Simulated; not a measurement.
# Tl2Cr2S4, r2SCAN +U: a self-consistent calculation at fixed positions

Program: an electronic-structure code (development build), plane waves with its own PAW datasets. The cell is a known structure type with other elements put in, at an estimated volume. It was generated, and needn't be a real material.

## Input

Lengths are in Å, energies in eV and positions fractional. Keys for the starting density, mixing and convergence are left out.

```yaml
crystal:
  lattice:
    - [0.0, 6.39349238, 0.0]
    - [3.69129429, 0.0, 0.0]
    - [0.0, -2.13116379, 7.20548351]
  atoms:
    - { symbol: Tl, position: [0.156, 0.0, 0.468] }
    - { symbol: Tl, position: [0.656, 0.5, 0.468] }
    - { symbol: Cr, position: [0.0, 0.0, 0.0] }
    - { symbol: Cr, position: [0.5, 0.5, 0.0] }
    - { symbol: S, position: [0.2713, 0.0, 0.8139] }
    - { symbol: S, position: [0.7713, 0.5, 0.8139] }
    - { symbol: S, position: [0.2341, 0.5, 0.2023] }
    - { symbol: S, position: [0.7341, 0.0, 0.2023] }
kpoints:
  mp_grid: { grid: [3, 5, 3], shift: [0.0, 0.5, 0.5] }
magnetization:
  spin_polarized: true
scf:
  occupations: { method: fermi_dirac }
hamiltonian:
  pseudopotentials: { kind: paw }
  xc: r2scan
  hubbard:
    projectors: all-electron-ortho-atomic
    sites: [{ species: Cr, l: d, u_eff: 2.99 }]
basis:
  ecutwfc: 500
```

## Result

- Free energy: -33307.1107 eV per cell, -4163.3888 eV per atom (its zero depends on the PAW datasets)
- Energy extrapolated to zero smearing: -33307.0843 eV per cell
- Valence electrons: 78
- k-points at the start of the run: 15
- Spin: collinear
- Total spin moment of the cell: about 6.2 μB

Electrons near each atom are the smooth valence density's integral over a sphere (radii in Å: Tl 1.40, Cr 1.40, S 1.32). The spheres may overlap, only waves up to 11 Å⁻¹ are summed, and the values aren't ionic charges. The spin moments are the program's own, from other spheres that don't overlap.

| Atom | Electrons | Spin moment, μB |
|---|---|---|
| Tl 1 | 11.33 | -0.04 |
| Tl 2 | 11.33 | -0.04 |
| Cr 3 | 13.00 | 3.37 |
| Cr 4 | 13.00 | 3.37 |
| S 5 | 5.41 | -0.27 |
| S 6 | 5.41 | -0.27 |
| S 7 | 5.36 | -0.23 |
| S 8 | 5.36 | -0.23 |

Long-wave Fourier components of the smooth valence density, as the integral over the cell of the density times exp(-iG·r), in electrons:

| h k l | d, Å | Re | Im |
|---|---|---|---|
| 0 0 1 | 7.205 | 10.6 | -4.91 |
| 0 0 2 | 3.603 | 25.1 | 7.56 |
| 1 1 0 | 3.162 | 26.1 | -12.2 |
| 1 -1 0 | 3.162 | 26.1 | -12.2 |
| 2 0 -1 | 3.162 | 26.1 | 12.1 |
| 1 1 -1 | 3.066 | 2.82 | 12.8 |
| 1 -1 -1 | 3.066 | 2.82 | 12.8 |
| 2 0 0 | 3.066 | 2.82 | -12.8 |
| 1 1 1 | 2.751 | 16.6 | 8.30 |
| 1 -1 1 | 2.751 | 16.6 | 8.30 |
| 2 0 -2 | 2.751 | 16.6 | -8.30 |
| 1 1 -2 | 2.570 | 14.7 | -11.8 |
| 1 -1 -2 | 2.570 | 14.7 | -11.8 |
| 2 0 1 | 2.570 | 14.7 | 11.8 |

This state isn't known to be the ground state.
